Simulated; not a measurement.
# O4Se4TiGd4, r2SCAN: a self-consistent calculation at fixed positions

Program: an electronic-structure code (development build), plane waves with its own PAW datasets. The cell matches entry 1525993 of the Crystallography Open Database, at 0.976 times its volume per atom.

## Input

Lengths are in Å, energies in eV and positions fractional. Keys for the starting density, mixing and convergence are left out.

```yaml
crystal:
  lattice:
    - [7.83032504, 1.86535505, 0.0]
    - [7.83032504, -1.86535505, 0.0]
    - [4.43658902, 0.0, -8.49760733]
  atoms:
    - { symbol: O, position: [0.3163, 0.3163, 0.4087] }
    - { symbol: O, position: [0.6837, 0.6837, 0.5913] }
    - { symbol: Se, position: [0.62365, 0.62365, 0.984] }
    - { symbol: Se, position: [0.37635, 0.37635, 0.016] }
    - { symbol: Se, position: [0.11553, 0.11553, 0.3682] }
    - { symbol: Se, position: [0.88447, 0.88447, 0.6318] }
    - { symbol: Ti, position: [0.0, 0.0, 0.0] }
    - { symbol: Gd, position: [0.47535, 0.47535, 0.33078] }
    - { symbol: Gd, position: [0.52465, 0.52465, 0.66922] }
    - { symbol: O, position: [0.949, 0.949, 0.2199] }
    - { symbol: O, position: [0.051, 0.051, 0.7801] }
    - { symbol: Gd, position: [0.77623, 0.77623, 0.3248] }
    - { symbol: Gd, position: [0.22377, 0.22377, 0.6752] }
kpoints:
  mp_grid: { grid: [5, 5, 2], shift: [0.5, 0.5, 0.0] }
magnetization:
  spin_polarized: false
scf:
  occupations: { method: gaussian, width: 0.0337 }
  lower_state_search: standard
hamiltonian:
  pseudopotentials: { kind: paw }
  xc: r2scan
basis:
  ecutwfc: 500
```

## Result

- Free energy: -64068.5049 eV per cell, -4928.3465 eV per atom (its zero depends on the PAW datasets)
- Energy extrapolated to zero smearing: -64068.4955 eV per cell
- Valence electrons: 172
- k-points at the start of the run: 26 (the crystal's symmetry wasn't imposed)
- Spin: not polarised

Electrons near each atom are the smooth valence density's integral over a sphere (radii in Å: O 0.95, Se 1.40, Ti 1.40, Gd 1.40). The spheres may overlap, only waves up to 11 Å⁻¹ are summed, and the values aren't ionic charges.

| Atom | Electrons |
|---|---|
| O 1 | 5.79 |
| O 2 | 5.79 |
| Se 3 | 15.10 |
| Se 4 | 15.10 |
| Se 5 | 15.12 |
| Se 6 | 15.12 |
| Ti 7 | 11.44 |
| Gd 8 | 15.88 |
| Gd 9 | 15.88 |
| O 10 | 5.81 |
| O 11 | 5.81 |
| Gd 12 | 15.89 |
| Gd 13 | 15.89 |

Long-wave Fourier components of the smooth valence density, as its integral over the cell times exp(-iG·r), in electrons:

| h k l | d, Å | Re | Im |
|---|---|---|---|
| 0 0 1 | 8.498 | -17.9 | 0.00 |
| 1 1 1 | 7.272 | 26.3 | 0.00 |
| 1 1 0 | 6.941 | 16.2 | 0.00 |
| 1 1 2 | 4.726 | 12.7 | 0.00 |
| 1 1 -1 | 4.459 | 5.44 | 0.00 |
| 0 0 2 | 4.249 | -2.62 | 0.00 |
| 2 2 1 | 3.908 | -18.8 | 0.00 |
| 2 2 2 | 3.636 | -19.6 | 0.00 |
| 0 1 0 | 3.603 | -5.39 | 0.00 |
| 1 0 0 | 3.603 | -5.39 | 0.00 |
| 2 2 0 | 3.471 | 0.25 | 0.00 |
| 0 1 1 | 3.470 | -4.36 | 0.00 |
| 1 0 1 | 3.470 | -4.34 | 0.00 |
| 1 1 3 | 3.189 | -1.00 | 0.00 |

This state isn't known to be the ground state.
